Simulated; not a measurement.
# Mg4Ba4Ge4, a composed functional: a self-consistent calculation at fixed positions

Program: an electronic-structure code (development build), plane waves with its own PAW datasets. The cell is a slab in vacuum. It was generated, and needn't be a real material.

## Input

Lengths are in Å, energies in eV and positions fractional. Keys for the starting density, mixing and convergence are left out.

```yaml
crystal:
  lattice:
    - [4.557796, 0.0, 0.0]
    - [0.11182, -9.078026, 0.0]
    - [0.0, 0.0, 24.15529229]
  atoms:
    - { symbol: Mg, position: [0.010401, 0.02427, 0.35188976] }
    - { symbol: Mg, position: [0.956058, 0.314874, 0.52117911] }
    - { symbol: Mg, position: [0.566956, 0.159417, 0.43585329] }
    - { symbol: Mg, position: [0.4446, 0.441528, 0.60094382] }
    - { symbol: Ba, position: [0.498248, 0.770073, 0.41319768] }
    - { symbol: Ba, position: [0.529597, 0.037221, 0.57833068] }
    - { symbol: Ba, position: [0.004388, 0.421776, 0.3866798] }
    - { symbol: Ba, position: [0.003947, 0.646291, 0.56025677] }
    - { symbol: Ge, position: [0.493528, 0.440531, 0.47290201] }
    - { symbol: Ge, position: [0.482192, 0.725048, 0.64811024] }
    - { symbol: Ge, position: [0.001222, 0.979483, 0.47727779] }
    - { symbol: Ge, position: [0.974641, 0.262817, 0.63321263] }
kpoints:
  mp_grid: { grid: [4, 2, 1], shift: [0.5, 0.0, 0.0] }
magnetization:
  spin_polarized: false
scf:
  occupations: { method: fermi_dirac }
  lower_state_search: "off"
hamiltonian:
  pseudopotentials: { kind: paw }
  xc: { exchange: { rpbe: 0.73, pbe: 0.27 }, correlation: lyp }
efield:
  axis: 3
  dipole_correction: true
basis:
  ecutwfc: 420
```

## Result

- Free energy: -48709.5145 eV per cell, -4059.1262 eV per atom (its zero depends on the PAW datasets)
- Energy extrapolated to zero smearing: -48709.3321 eV per cell
- Valence electrons: 136
- k-points at the start of the run: 4
- Spin: not polarised

Electrons near each atom are the smooth valence density's integral over a sphere (radii in Å: Mg 1.40, Ba 1.40, Ge 1.40). The spheres may overlap, only waves up to 11 Å⁻¹ are summed, and the values aren't ionic charges.

| Atom | Electrons |
|---|---|
| Mg 1 | 8.80 |
| Mg 2 | 9.04 |
| Mg 3 | 8.95 |
| Mg 4 | 8.97 |
| Ba 5 | 7.40 |
| Ba 6 | 7.40 |
| Ba 7 | 7.45 |
| Ba 8 | 7.48 |
| Ge 9 | 13.04 |
| Ge 10 | 12.65 |
| Ge 11 | 12.87 |
| Ge 12 | 12.72 |

Long-wave Fourier components of the smooth valence density, as the integral over the cell of the density times exp(-iG·r), in electrons:

| h k l | d, Å | Re | Im |
|---|---|---|---|
| 0 0 1 | 24.155 | -111 | 9.33 |
| 0 0 2 | 12.078 | 54.2 | -10.5 |
| 0 1 0 | 9.078 | -3.71 | -15.5 |
| 0 1 1 | 8.498 | 1.70 | 3.68 |
| 0 1 -1 | 8.498 | 6.06 | 26.2 |
| 0 0 3 | 8.052 | -0.10 | 1.22 |
| 0 1 2 | 7.257 | -1.90 | 2.30 |
| 0 1 -2 | 7.257 | -5.14 | -27.6 |
| 0 0 4 | 6.039 | -23.3 | 12.9 |
| 0 1 3 | 6.024 | 2.23 | -1.62 |
| 0 1 -3 | 6.024 | 0.28 | 18.2 |
| 0 1 4 | 5.028 | 0.65 | -1.53 |
| 0 1 -4 | 5.028 | 4.61 | -4.43 |
| 0 0 5 | 4.831 | 14.2 | -23.4 |

This state isn't known to be the ground state.
